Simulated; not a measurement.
# SnF2N2H5S2, r2SCAN: a self-consistent calculation at fixed positions

Program: an electronic-structure code (development build), plane waves with its own PAW datasets. The cell is a stack of two films. It was generated, and needn't be a real material.

## Input

Lengths are in Å, energies in eV and positions fractional. Keys for the starting density, mixing and convergence are left out.

```yaml
crystal:
  lattice:
    - [5.604668, -0.140874, -0.091312]
    - [-0.079038, 3.128367, -0.005443]
    - [-0.140012, -0.014874, 8.41689]
  atoms:
    - { symbol: Sn, position: [0.466162, 0.283491, 0.187201] }
    - { symbol: F, position: [0.152174, 0.298262, 0.04564] }
    - { symbol: F, position: [0.782055, 0.287248, 0.3228] }
    - { symbol: "N", position: [0.298885, 0.797344, 0.30669] }
    - { symbol: "N", position: [0.637219, 0.793273, 0.062581] }
    - { symbol: H, position: [0.098838, 0.79119, 0.311061] }
    - { symbol: H, position: [0.840273, 0.794098, 0.058115] }
    - { symbol: H, position: [0.356817, 0.79912, 0.417191] }
    - { symbol: H, position: [0.864491, 0.300494, 0.531446] }
    - { symbol: H, position: [0.060304, 0.820366, 0.864752] }
    - { symbol: S, position: [0.870603, 0.324143, 0.709925] }
    - { symbol: S, position: [0.334648, 0.331255, 0.814989] }
kpoints:
  mp_grid: { grid: [3, 6, 2], shift: [0.0, 0.5, 0.0] }
magnetization:
  spin_polarized: false
scf:
  occupations: { method: fermi_dirac }
  lower_state_search: "off"
hamiltonian:
  pseudopotentials: { kind: paw }
  xc: r2scan
basis:
  ecutwfc: 500
```

## Result

- Free energy: -10314.3126 eV per cell, -859.5260 eV per atom (its zero depends on the PAW datasets)
- Energy extrapolated to zero smearing: -10314.2651 eV per cell
- Valence electrons: 55
- k-points at the start of the run: 18
- Spin: not polarised

Electrons near each atom are the smooth valence density's integral over a sphere (radii in Å: Sn 1.40, F 0.96, N 1.02, H 0.66, S 1.32). The spheres may overlap, only waves up to 11 Å⁻¹ are summed, and the values aren't ionic charges.

| Atom | Electrons |
|---|---|
| Sn 1 | 12.64 |
| F 2 | 6.72 |
| F 3 | 6.72 |
| N 4 | 5.37 |
| N 5 | 4.90 |
| H 6 | 0.76 |
| H 7 | 0.75 |
| H 8 | 1.04 |
| H 9 | 0.60 |
| H 10 | 0.39 |
| S 11 | 5.09 |
| S 12 | 4.81 |

Long-wave Fourier components of the smooth valence density, as its integral over the cell times exp(-iG·r), in electrons:

| h k l | d, Å | Re | Im |
|---|---|---|---|
| 0 0 1 | 8.413 | 11.5 | -16.8 |
| 1 0 0 | 5.597 | -7.71 | -2.81 |
| 1 0 -1 | 4.733 | -3.81 | -16.5 |
| 1 0 1 | 4.591 | -4.77 | 4.85 |
| 0 0 2 | 4.207 | -11.1 | -3.94 |
| 1 0 -2 | 3.417 | 6.19 | -4.91 |
| 1 0 2 | 3.311 | 6.63 | 3.51 |
| 0 1 0 | 3.125 | -4.67 | -15.2 |
| 0 1 -1 | 2.934 | 3.40 | -2.97 |
| 0 1 1 | 2.925 | -5.52 | -3.68 |
| 0 0 3 | 2.804 | 5.11 | -4.06 |
| 2 0 0 | 2.799 | -4.10 | 3.71 |
| 1 -1 0 | 2.789 | -1.06 | -0.22 |
| 2 0 -1 | 2.682 | 2.94 | -8.75 |

This state isn't known to be the ground state.
